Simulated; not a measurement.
# Pd2H8Rb4, PBE: a self-consistent calculation at fixed positions

Program: an electronic-structure code (development build), plane waves with its own PAW datasets. The cell is disordered. It was generated, and needn't be a real material.

## Input

Lengths are in Å, energies in eV and positions fractional. Keys for the starting density, mixing and convergence are left out.

```yaml
crystal:
  lattice:
    - [6.665024, -1.370924, -1.020081]
    - [-0.49131, 7.092368, -0.544067]
    - [-0.983319, -0.699318, 6.736843]
  atoms:
    - { symbol: Pd, position: [0.71295, 0.497272, 0.586486] }
    - { symbol: Pd, position: [0.445694, 0.774216, 0.476472] }
    - { symbol: H, position: [0.657815, 0.776293, 0.23467] }
    - { symbol: H, position: [0.446094, 0.540727, 0.676566] }
    - { symbol: H, position: [0.298427, 0.103496, 0.896007] }
    - { symbol: H, position: [0.28033, 0.635775, 0.665949] }
    - { symbol: H, position: [0.046667, 0.684741, 0.338756] }
    - { symbol: H, position: [0.50898, 0.669452, 0.889063] }
    - { symbol: H, position: [0.292763, 0.125692, 0.666494] }
    - { symbol: H, position: [0.549027, 0.169739, 0.339701] }
    - { symbol: Rb, position: [0.913539, 0.128123, 0.709928] }
    - { symbol: Rb, position: [0.661774, 0.405239, 0.07147] }
    - { symbol: Rb, position: [0.156905, 0.754825, 0.99012] }
    - { symbol: Rb, position: [0.192657, 0.277457, 0.310359] }
kpoints:
  mp_grid: { grid: [3, 3, 3], shift: [0.5, 0.0, 0.0] }
magnetization:
  spin_polarized: false
scf:
  occupations: { method: fermi_dirac }
  lower_state_search: "off"
hamiltonian:
  pseudopotentials: { kind: paw }
  xc: pbe
basis:
  ecutwfc: 420
```

## Result

- Free energy: -27133.4157 eV per cell, -1938.1011 eV per atom (its zero depends on the PAW datasets)
- Energy extrapolated to zero smearing: -27133.3082 eV per cell
- Valence electrons: 80
- k-points at the start of the run: 14
- Spin: not polarised

Electrons near each atom are the smooth valence density's integral over a sphere (radii in Å: Pd 1.40, H 0.66, Rb 1.40). The spheres may overlap, only waves up to 11 Å⁻¹ are summed, and the values aren't ionic charges.

| Atom | Electrons |
|---|---|
| Pd 1 | 17.02 |
| Pd 2 | 16.92 |
| H 3 | 0.50 |
| H 4 | 0.50 |
| H 5 | 0.55 |
| H 6 | 0.53 |
| H 7 | 0.53 |
| H 8 | 0.51 |
| H 9 | 0.52 |
| H 10 | 0.54 |
| Rb 11 | 7.47 |
| Rb 12 | 7.49 |
| Rb 13 | 7.47 |
| Rb 14 | 7.48 |

Long-wave Fourier components of the smooth valence density, as its integral over the cell times exp(-iG·r), in electrons:

| h k l | d, Å | Re | Im |
|---|---|---|---|
| 0 1 0 | 6.676 | -16.3 | 8.24 |
| 0 0 1 | 6.389 | -21.8 | 4.51 |
| 1 0 0 | 6.301 | -13.4 | 5.29 |
| 1 -1 0 | 5.527 | -1.76 | -3.00 |
| 1 0 -1 | 5.448 | 27.3 | -10.7 |
| 0 1 -1 | 5.332 | 6.47 | -6.73 |
| 1 -1 -1 | 4.344 | -5.40 | -11.8 |
| 0 1 1 | 4.128 | 5.79 | -9.05 |
| 1 1 -1 | 4.108 | -2.34 | 13.5 |
| 1 -1 1 | 4.034 | 1.57 | -10.3 |
| 1 1 0 | 4.000 | 15.0 | -28.8 |
| 1 0 1 | 3.902 | 3.61 | -2.46 |
| 1 -2 0 | 3.427 | 4.57 | 33.5 |
| 0 2 0 | 3.338 | -8.47 | 1.47 |

This state isn't known to be the ground state.
